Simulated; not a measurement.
# Sr2N4H8, r2SCAN: a self-consistent calculation at fixed positions

Program: an electronic-structure code (development build), plane waves with its own PAW datasets. The cell matches entry 1535849 of the Crystallography Open Database, at 1.001 times its volume per atom.

## Input

Lengths are in Å, energies in eV and positions fractional. Keys for the starting density, mixing and convergence are left out.

```yaml
crystal:
  lattice:
    - [0.0, 5.453461, 0.0]
    - [5.453461, 0.0, 0.0]
    - [2.72673, 2.72673, -5.457463]
  atoms:
    - { symbol: Sr, position: [0.0, 0.0, 0.0] }
    - { symbol: Sr, position: [0.75, 0.25, 0.5] }
    - { symbol: "N", position: [0.24, 0.24, 0.52] }
    - { symbol: "N", position: [0.99, 0.49, 0.02] }
    - { symbol: "N", position: [0.51, 0.01, 0.98] }
    - { symbol: "N", position: [0.76, 0.76, 0.48] }
    - { symbol: H, position: [0.86, 0.7, 0.6] }
    - { symbol: H, position: [0.45, 0.79, 0.1] }
    - { symbol: H, position: [0.54, 0.7, 0.6] }
    - { symbol: H, position: [0.45, 0.11, 0.1] }
    - { symbol: H, position: [0.89, 0.55, 0.9] }
    - { symbol: H, position: [0.3, 0.14, 0.4] }
    - { symbol: H, position: [0.21, 0.55, 0.9] }
    - { symbol: H, position: [0.3, 0.46, 0.4] }
kpoints:
  mp_grid: { grid: [4, 4, 4], shift: [0.0, 0.0, 0.5] }
magnetization:
  spin_polarized: false
scf:
  occupations: { method: methfessel_paxton, width: 0.0168 }
  lower_state_search: "off"
hamiltonian:
  pseudopotentials: { kind: paw }
  xc: r2scan
basis:
  ecutwfc: 500
```

## Result

- Free energy: -8785.3617 eV per cell, -627.5258 eV per atom (its zero depends on the PAW datasets)
- Energy extrapolated to zero smearing: -8785.3617 eV per cell
- Valence electrons: 48
- k-points at the start of the run: 11
- Spin: not polarised

Electrons near each atom are the smooth valence density's integral over a sphere (radii in Å: Sr 1.40, N 1.02, H 0.66). The spheres may overlap, only waves up to 11 Å⁻¹ are summed, and the values aren't ionic charges.

| Atom | Electrons |
|---|---|
| Sr 1 | 8.05 |
| Sr 2 | 8.05 |
| N 3 | 5.12 |
| N 4 | 5.12 |
| N 5 | 5.12 |
| N 6 | 5.12 |
| H 7 | 0.85 |
| H 8 | 0.85 |
| H 9 | 0.85 |
| H 10 | 0.85 |
| H 11 | 0.85 |
| H 12 | 0.85 |
| H 13 | 0.85 |
| H 14 | 0.85 |

Long-wave Fourier components of the smooth valence density, as its integral over the cell times exp(-iG·r), in electrons:

| h k l | d, Å | Re | Im |
|---|---|---|---|
| 0 1 0 | 4.878 | 6.34 | -6.34 |
| 1 0 0 | 4.878 | 6.34 | 6.34 |
| 0 1 1 | 4.878 | 6.34 | 6.34 |
| 1 0 1 | 4.878 | 6.34 | -6.34 |
| 1 1 0 | 3.149 | -6.87 | 0.00 |
| 1 1 2 | 3.149 | -6.87 | 0.00 |
| 1 -1 1 | 3.149 | -6.87 | 0.00 |
| 1 -1 -1 | 3.149 | -6.87 | 0.00 |
| 0 1 2 | 3.027 | 4.47 | -4.47 |
| 0 1 -1 | 3.027 | 4.47 | 4.47 |
| 1 0 2 | 3.027 | 4.47 | 4.47 |
| 1 0 -1 | 3.027 | 4.47 | -4.47 |
| 0 0 2 | 2.729 | 22.2 | 0.00 |
| 0 2 1 | 2.727 | 22.5 | 0.00 |

This state isn't known to be the ground state.
